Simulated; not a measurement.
# Ni2Ge2Tb2, r2SCAN: a self-consistent calculation at fixed positions

Program: an electronic-structure code (development build), plane waves with its own PAW datasets. The cell is a slab in vacuum. It was generated, and needn't be a real material.

## Input

Lengths are in Å, energies in eV and positions fractional. Keys for the starting density, mixing and convergence are left out.

```yaml
crystal:
  lattice:
    - [4.131547, 0.0, 0.0]
    - [-2.077338, 8.179708, 0.0]
    - [0.0, 0.0, 15.699881]
  atoms:
    - { symbol: Ni, position: [0.804326, 0.743854, 0.020931], spin: 2.0 }
    - { symbol: Ni, position: [0.48412, 0.182464, 0.06358], spin: 2.0 }
    - { symbol: Ge, position: [0.997691, 0.128178, 0.171091], spin: 0.0 }
    - { symbol: Ge, position: [0.643069, 0.613566, 0.16892], spin: 0.0 }
    - { symbol: Tb, position: [0.326693, 0.861244, 0.175487], spin: 6.0 }
    - { symbol: Tb, position: [0.183987, 0.477044, 0.047715], spin: 6.0 }
kpoints:
  mp_grid: { grid: [5, 3, 1], shift: [0.0, 0.0, 0.0] }
magnetization:
  spin_polarized: true
scf:
  occupations: { method: fermi_dirac }
hamiltonian:
  pseudopotentials: { kind: paw }
  xc: r2scan
basis:
  ecutwfc: 500
```

## Result

- Free energy: -40205.6691 eV per cell, -6700.9448 eV per atom (its zero depends on the PAW datasets)
- Energy extrapolated to zero smearing: -40205.5637 eV per cell
- Valence electrons: 102
- k-points at the start of the run: 8
- Spin: collinear
- Total spin moment of the cell: about 12.8 μB

Electrons near each atom are the smooth valence density's integral over a sphere (radii in Å: Ni 1.38, Ge 1.40, Tb 1.40). The spheres may overlap, only waves up to 11 Å⁻¹ are summed, and the values aren't ionic charges. The spin moments are the program's own, from other spheres that don't overlap.

| Atom | Electrons | Spin moment, μB |
|---|---|---|
| Ni 1 | 17.17 | -0.54 |
| Ni 2 | 17.14 | 0.68 |
| Ge 3 | 12.70 | 0.07 |
| Ge 4 | 12.95 | -0.01 |
| Tb 5 | 16.68 | 5.96 |
| Tb 6 | 16.64 | 5.93 |

Long-wave Fourier components of the smooth valence density, as the integral over the cell of the density times exp(-iG·r), in electrons:

| h k l | d, Å | Re | Im |
|---|---|---|---|
| 0 0 1 | 15.700 | 73.4 | -55.5 |
| 0 1 0 | 8.180 | -0.47 | 11.4 |
| 0 0 2 | 7.850 | 18.5 | -62.8 |
| 0 1 1 | 7.254 | 0.44 | -0.73 |
| 0 1 -1 | 7.254 | -11.9 | 12.5 |
| 0 1 2 | 5.664 | -13.0 | -6.16 |
| 0 1 -2 | 5.664 | -16.2 | 0.24 |
| 0 0 3 | 5.233 | -9.27 | -29.8 |
| 0 1 3 | 4.408 | -25.9 | 5.02 |
| 0 1 -3 | 4.408 | -5.34 | -9.68 |
| 0 2 0 | 4.090 | -13.3 | -17.7 |
| 1 -1 0 | 4.007 | 10.9 | -3.77 |
| 1 0 0 | 4.004 | -6.74 | -2.89 |
| 0 2 1 | 3.958 | -23.0 | -9.53 |

This state isn't known to be the ground state. An open f shell has many self-consistent states, and a run often ends in a higher one.
